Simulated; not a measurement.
# DyAs, BLYP: a self-consistent calculation at fixed positions

Program: an electronic-structure code (development build), plane waves with its own PAW datasets. The cell is a known structure type with other elements put in, then strained and with its atoms displaced. It was generated, and needn't be a real material.

## Input

Lengths are in Å, energies in eV and positions fractional. Keys for the starting density, mixing and convergence are left out.

```yaml
crystal:
  lattice:
    - [0.001804, 2.690727, 2.689562]
    - [2.752051, -0.02085, 2.712216]
    - [2.77144, 2.732769, -0.040238]
  atoms:
    - { symbol: Dy, position: [0.004862, 0.994305, 0.002489] }
    - { symbol: As, position: [0.483374, 0.506014, 0.501767] }
kpoints:
  mp_grid: { grid: [6, 6, 6], shift: [0.0, 0.5, 0.5] }
magnetization:
  spin_polarized: false
scf:
  occupations: { method: fermi_dirac }
  lower_state_search: "off"
hamiltonian:
  pseudopotentials: { kind: paw }
  xc: blyp
basis:
  ecutwfc: 420
```

## Result

- Free energy: -15492.5671 eV per cell, -7746.2835 eV per atom (its zero depends on the PAW datasets)
- Energy extrapolated to zero smearing: -15492.2389 eV per cell
- Valence electrons: 35
- k-points at the start of the run: 108
- Spin: not polarised

Electrons near each atom are the smooth valence density's integral over a sphere (radii in Å: Dy 1.40, As 1.40). The spheres may overlap, only waves up to 11 Å⁻¹ are summed, and the values aren't ionic charges.

| Atom | Electrons |
|---|---|
| Dy 1 | 18.14 |
| As 2 | 14.49 |

Long-wave Fourier components of the smooth valence density, as its integral over the cell times exp(-iG·r), in electrons:

| h k l | d, Å | Re | Im |
|---|---|---|---|
| 0 0 1 | 3.197 | 2.64 | -0.09 |
| 0 1 0 | 3.167 | 2.62 | 0.87 |
| 1 1 1 | 3.134 | 2.62 | -0.72 |
| 1 0 0 | 3.131 | 2.65 | -1.50 |
| 0 1 1 | 2.761 | 21.5 | -0.23 |
| 1 0 1 | 2.722 | 21.2 | 0.35 |
| 1 1 0 | 2.720 | 21.2 | 0.70 |
| 0 1 -1 | 1.947 | 15.2 | 0.24 |
| 1 1 2 | 1.946 | 15.2 | 0.09 |
| 1 0 -1 | 1.944 | 15.2 | 0.67 |
| 1 2 1 | 1.932 | 15.1 | 0.33 |
| 1 -1 0 | 1.931 | 15.0 | 0.43 |
| 2 1 1 | 1.902 | 14.7 | 0.75 |
| 0 1 2 | 1.670 | 0.88 | 0.38 |

This state isn't known to be the ground state.
